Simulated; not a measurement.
# SrSn2P2, a composed functional: a self-consistent calculation at fixed positions

Program: an electronic-structure code (development build), plane waves with its own PAW datasets. The cell is a known structure type with other elements put in, at an estimated volume, with no exact symmetry. It was generated, and needn't be a real material.

## Input

Lengths are in Å, energies in eV and positions fractional. Keys for the starting density, mixing and convergence are left out.

```yaml
crystal:
  lattice:
    - [2.11861361, 3.59355034, 0.0073439]
    - [-2.06452739, 3.56232354, -0.01547291]
    - [0.030322, -2.39523735, 8.71338591]
  atoms:
    - { symbol: Sr, position: [0.983891, 0.026315, 0.985717] }
    - { symbol: Sn, position: [0.220025, 0.20106, 0.622962] }
    - { symbol: Sn, position: [0.790972, 0.787509, 0.380345] }
    - { symbol: P, position: [0.403174, 0.386122, 0.224633] }
    - { symbol: P, position: [0.583254, 0.592871, 0.754257] }
kpoints:
  mp_grid: { grid: [5, 5, 2], shift: [0.5, 0.5, 0.5] }
magnetization:
  spin_polarized: false
scf:
  occupations: { method: gaussian, width: 0.0478 }
  lower_state_search: "off"
hamiltonian:
  pseudopotentials: { kind: paw }
  xc: { exchange: { rpw86: 0.5, pbe: 0.5 }, correlation: lyp }
basis:
  ecutwfc: 420
```

## Result

- Free energy: -17181.2712 eV per cell, -3436.2542 eV per atom (its zero depends on the PAW datasets)
- Energy extrapolated to zero smearing: -17181.2712 eV per cell
- Valence electrons: 48
- k-points at the start of the run: 25
- Spin: not polarised

Electrons near each atom are the smooth valence density's integral over a sphere (radii in Å: Sr 1.40, Sn 1.40, P 1.39). The spheres may overlap, only waves up to 11 Å⁻¹ are summed, and the values aren't ionic charges.

| Atom | Electrons |
|---|---|
| Sr 1 | 8.04 |
| Sn 2 | 12.28 |
| Sn 3 | 12.20 |
| P 4 | 4.47 |
| P 5 | 4.58 |

Long-wave Fourier components of the smooth valence density, as its integral over the cell times exp(-iG·r), in electrons:

| h k l | d, Å | Re | Im |
|---|---|---|---|
| 0 0 1 | 8.710 | -9.06 | 1.01 |
| 0 0 2 | 4.355 | 1.27 | 0.31 |
| 1 0 0 | 3.604 | 5.33 | 0.23 |
| 0 1 0 | 3.549 | 6.39 | -1.01 |
| 1 1 -1 | 3.546 | 6.60 | -0.97 |
| 1 0 -1 | 3.494 | -7.61 | 0.39 |
| 0 1 -1 | 3.469 | -7.85 | -2.07 |
| 1 1 0 | 3.449 | -9.00 | -0.23 |
| 1 0 1 | 3.188 | 11.0 | 0.27 |
| 1 1 -2 | 3.141 | 9.81 | -0.97 |
| 0 1 1 | 3.131 | 9.96 | -0.54 |
| 0 1 -2 | 2.973 | 23.4 | -0.88 |
| 1 0 -2 | 2.972 | 23.9 | -0.88 |
| 1 1 1 | 2.949 | 23.5 | 0.60 |

This state isn't known to be the ground state.
